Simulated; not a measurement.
# K8H8O8C, r2SCAN: a self-consistent calculation at fixed positions

Program: an electronic-structure code (development build), plane waves with its own PAW datasets. The cell is a crystal's, with a point defect. It was generated, and needn't be a real material.

## Input

Lengths are in Å, energies in eV and positions fractional. Keys for the starting density, mixing and convergence are left out.

```yaml
crystal:
  lattice:
    - [6.016918, 4.037393, -0.09759]
    - [-6.056596, 4.096809, 0.002079]
    - [-2.808615, -0.074184, 7.41153]
  atoms:
    - { symbol: K, position: [0.008755, 0.244837, 0.061005] }
    - { symbol: K, position: [0.516425, 0.74956, 0.056178] }
    - { symbol: K, position: [0.746109, 0.011157, 0.438999] }
    - { symbol: K, position: [0.246666, 0.511735, 0.440998] }
    - { symbol: K, position: [0.48316, 0.24928, 0.936258] }
    - { symbol: K, position: [0.986228, 0.753614, 0.943421] }
    - { symbol: K, position: [0.756975, 0.490536, 0.56369] }
    - { symbol: K, position: [0.253595, 0.991147, 0.560295] }
    - { symbol: H, position: [0.719289, 0.410719, 0.239686] }
    - { symbol: H, position: [0.224967, 0.915332, 0.238715] }
    - { symbol: H, position: [0.418093, 0.223722, 0.260889] }
    - { symbol: H, position: [0.922149, 0.725683, 0.26428] }
    - { symbol: H, position: [0.774195, 0.083604, 0.758885] }
    - { symbol: H, position: [0.278438, 0.584702, 0.764301] }
    - { symbol: H, position: [0.082109, 0.274742, 0.736457] }
    - { symbol: H, position: [0.580019, 0.773621, 0.736828] }
    - { symbol: O, position: [0.853483, 0.40594, 0.212483] }
    - { symbol: O, position: [0.353615, 0.908928, 0.211671] }
    - { symbol: O, position: [0.408677, 0.355926, 0.288229] }
    - { symbol: O, position: [0.910037, 0.855779, 0.286227] }
    - { symbol: O, position: [0.647783, 0.089242, 0.787342] }
    - { symbol: O, position: [0.147355, 0.591279, 0.789155] }
    - { symbol: O, position: [0.087987, 0.14429, 0.709343] }
    - { symbol: O, position: [0.588745, 0.64654, 0.709804] }
    - { symbol: C, position: [0.027278, 0.334656, 0.733511] }
kpoints:
  mp_grid: { grid: [3, 3, 3], shift: [0.0, 0.5, 0.5] }
magnetization:
  spin_polarized: false
scf:
  occupations: { method: fermi_dirac }
  lower_state_search: "off"
hamiltonian:
  pseudopotentials: { kind: paw }
  xc: r2scan
total_charge: 1
basis:
  ecutwfc: 500
```

## Result

- Free energy: -17265.2945 eV per cell, -690.6118 eV per atom (its zero depends on the PAW datasets)
- Energy extrapolated to zero smearing: -17265.2053 eV per cell
- Valence electrons: 131
- k-points at the start of the run: 14
- Spin: not polarised

Electrons near each atom are the smooth valence density's integral over a sphere (radii in Å: K 1.40, H 0.66, O 0.95, C 1.06). The spheres may overlap, only waves up to 11 Å⁻¹ are summed, and the values aren't ionic charges.

| Atom | Electrons |
|---|---|
| K 1 | 7.88 |
| K 2 | 7.84 |
| K 3 | 7.84 |
| K 4 | 7.85 |
| K 5 | 7.84 |
| K 6 | 7.84 |
| K 7 | 7.90 |
| K 8 | 7.84 |
| H 9 | 0.83 |
| H 10 | 0.90 |
| H 11 | 0.83 |
| H 12 | 0.87 |
| H 13 | 0.93 |
| H 14 | 0.87 |
| H 15 | 1.83 |
| H 16 | 0.91 |
| O 17 | 5.69 |
| O 18 | 5.72 |
| O 19 | 5.68 |
| O 20 | 5.71 |
| O 21 | 5.71 |
| O 22 | 5.69 |
| O 23 | 5.67 |
| O 24 | 5.72 |
| C 25 | 4.06 |

Long-wave Fourier components of the smooth valence density, as its integral over the cell times exp(-iG·r), in electrons:

| h k l | d, Å | Re | Im |
|---|---|---|---|
| 0 0 1 | 7.386 | -0.45 | 3.46 |
| 0 1 0 | 6.647 | -1.22 | -3.02 |
| 1 0 0 | 6.537 | 3.43 | -0.10 |
| 1 -1 0 | 5.627 | -1.04 | 3.52 |
| 1 0 -1 | 5.571 | -0.67 | -2.37 |
| 1 -1 -1 | 5.549 | -2.33 | 0.82 |
| 0 1 1 | 5.502 | 3.40 | -1.40 |
| 0 1 -1 | 4.523 | -2.02 | 2.31 |
| 1 0 1 | 4.418 | -0.07 | 2.58 |
| 1 1 0 | 4.066 | -2.18 | -2.37 |
| 1 -1 1 | 3.853 | -8.25 | -1.32 |
| 1 -1 -2 | 3.779 | 1.04 | -2.57 |
| 0 0 2 | 3.693 | -9.20 | -1.00 |
| 1 1 -1 | 3.598 | -5.18 | 2.30 |

This state isn't known to be the ground state.
